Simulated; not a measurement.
# Ba2Pd2La2H6, r2SCAN: a self-consistent calculation at fixed positions

Program: an electronic-structure code (development build), plane waves with its own PAW datasets. The cell is a known structure type with other elements put in, then strained and with its atoms displaced. It was generated, and needn't be a real material.

## Input

Lengths are in Å, energies in eV and positions fractional. Keys for the starting density, mixing and convergence are left out.

```yaml
crystal:
  lattice:
    - [3.134078, 5.397393, 0.012371]
    - [-3.106034, 5.381201, -0.013523]
    - [0.02595, -0.000666, 6.311986]
  atoms:
    - { symbol: Ba, position: [0.623908, 0.669169, 0.232673] }
    - { symbol: Ba, position: [0.328601, 0.343608, 0.773971] }
    - { symbol: Pd, position: [0.366693, 0.343042, 0.225091] }
    - { symbol: Pd, position: [0.670316, 0.678662, 0.716014] }
    - { symbol: La, position: [0.060301, 0.962594, 0.011211] }
    - { symbol: La, position: [0.990626, 0.001332, 0.509482] }
    - { symbol: H, position: [0.143416, 0.15462, 0.231082] }
    - { symbol: H, position: [0.798327, 0.360863, 0.734897] }
    - { symbol: H, position: [0.689508, 0.112416, 0.22366] }
    - { symbol: H, position: [0.830681, 0.833585, 0.726398] }
    - { symbol: H, position: [0.105803, 0.702853, 0.231039] }
    - { symbol: H, position: [0.296181, 0.838348, 0.766542] }
kpoints:
  mp_grid: { grid: [4, 4, 3], shift: [0.5, 0.5, 0.0] }
magnetization:
  spin_polarized: false
scf:
  occupations: { method: fermi_dirac }
  lower_state_search: "off"
hamiltonian:
  pseudopotentials: { kind: paw }
  xc: r2scan
basis:
  ecutwfc: 500
```

## Result

- Free energy: -38528.7507 eV per cell, -3210.7292 eV per atom (its zero depends on the PAW datasets)
- Energy extrapolated to zero smearing: -38528.6436 eV per cell
- Valence electrons: 84
- k-points at the start of the run: 24
- Spin: not polarised

Electrons near each atom are the smooth valence density's integral over a sphere (radii in Å: Ba 1.40, Pd 1.40, La 1.40, H 0.66). The spheres may overlap, only waves up to 11 Å⁻¹ are summed, and the values aren't ionic charges.

| Atom | Electrons |
|---|---|
| Ba 1 | 7.39 |
| Ba 2 | 7.39 |
| Pd 3 | 17.29 |
| Pd 4 | 17.40 |
| La 5 | 8.52 |
| La 6 | 8.35 |
| H 7 | 0.67 |
| H 8 | 0.67 |
| H 9 | 0.66 |
| H 10 | 0.70 |
| H 11 | 0.68 |
| H 12 | 0.70 |

Long-wave Fourier components of the smooth valence density, as its integral over the cell times exp(-iG·r), in electrons:

| h k l | d, Å | Re | Im |
|---|---|---|---|
| 0 0 1 | 6.312 | 1.29 | -0.34 |
| 1 0 0 | 5.412 | -9.74 | -1.20 |
| 1 1 0 | 5.389 | -1.62 | 1.33 |
| 0 1 0 | 5.388 | -5.92 | 3.53 |
| 1 0 1 | 4.123 | -16.9 | -4.08 |
| 0 1 -1 | 4.113 | 15.8 | -4.08 |
| 1 1 -1 | 4.099 | -15.6 | 9.07 |
| 1 1 1 | 4.098 | 17.2 | -1.85 |
| 1 0 -1 | 4.095 | 14.3 | -11.0 |
| 0 1 1 | 4.083 | -17.0 | -2.56 |
| 0 0 2 | 3.156 | -26.0 | -10.5 |
| 2 1 0 | 3.121 | 36.0 | -7.15 |
| 1 -1 0 | 3.120 | 37.8 | -2.60 |
| 1 2 0 | 3.107 | 37.2 | -4.53 |

This state isn't known to be the ground state.
